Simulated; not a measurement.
# Gd2Pb2Au2, r2SCAN: a self-consistent calculation at fixed positions

Program: an electronic-structure code (development build), plane waves with its own PAW datasets. The cell matches entry 1510160 of the Crystallography Open Database, at 1.036 times its volume per atom.

## Input

Lengths are in Å, energies in eV and positions fractional. Keys for the starting density, mixing and convergence are left out.

```yaml
crystal:
  lattice:
    - [0.0, 6.85567164, 6.85567164]
    - [3.42783582, 0.0, 3.42783582]
    - [3.42783582, 3.42783582, 0.0]
  atoms:
    - { symbol: Gd, position: [0.25, 0.5, 0.5], spin: 7.0 }
    - { symbol: Gd, position: [0.75, 0.5, 0.5], spin: -7.0 }
    - { symbol: Pb, position: [0.0, 0.0, 0.0] }
    - { symbol: Pb, position: [0.5, 0.0, 0.0] }
    - { symbol: Au, position: [0.125, 0.25, 0.25] }
    - { symbol: Au, position: [0.625, 0.25, 0.25] }
kpoints:
  mp_grid: { grid: [3, 5, 5], shift: [0.0, 0.5, 0.5] }
magnetization:
  spin_polarized: true
scf:
  occupations: { method: methfessel_paxton, width: 0.0134 }
hamiltonian:
  pseudopotentials: { kind: paw }
  xc: r2scan
basis:
  ecutwfc: 500
```

## Result

- Free energy: -68865.9206 eV per cell, -11477.6534 eV per atom (its zero depends on the PAW datasets)
- Energy extrapolated to zero smearing: -68865.9206 eV per cell
- Valence electrons: 102
- k-points at the start of the run: 24
- Spin: collinear
- Total spin moment of the cell: about 0.0 μB

Electrons near each atom are the smooth valence density's integral over a sphere (radii in Å: Gd 1.40, Pb 1.40, Au 1.40). The spheres may overlap, only waves up to 11 Å⁻¹ are summed, and the values aren't ionic charges. The spin moments are the program's own, from other spheres that don't overlap.

| Atom | Electrons | Spin moment, μB |
|---|---|---|
| Gd 1 | 15.65 | 7.08 |
| Gd 2 | 15.65 | -7.08 |
| Pb 3 | 12.14 | -0.01 |
| Pb 4 | 12.14 | 0.01 |
| Au 5 | 18.00 | -0.01 |
| Au 6 | 18.00 | 0.01 |

Long-wave Fourier components of the smooth valence density, as the integral over the cell of the density times exp(-iG·r), in electrons:

| h k l | d, Å | Re | Im |
|---|---|---|---|
| 0 0 1 | 3.958 | -6.13 | -28.6 |
| 0 1 0 | 3.958 | -6.13 | -28.6 |
| 2 0 0 | 3.958 | -6.13 | -28.6 |
| 2 1 1 | 3.958 | -6.13 | 28.6 |
| 0 1 1 | 3.428 | 13.9 | 0.00 |
| 2 0 1 | 3.428 | 13.9 | 0.00 |
| 2 1 0 | 3.428 | 13.9 | 0.00 |
| 2 2 1 | 2.424 | 46.9 | 0.00 |
| 4 1 1 | 2.424 | 46.8 | 0.00 |
| 0 1 -1 | 2.424 | 46.8 | 0.00 |
| 2 0 -1 | 2.424 | 46.8 | 0.00 |
| 2 1 2 | 2.424 | 46.9 | 0.00 |
| 2 -1 0 | 2.424 | 46.8 | 0.00 |
| 0 1 2 | 2.067 | -4.72 | 14.6 |

This state isn't known to be the ground state.
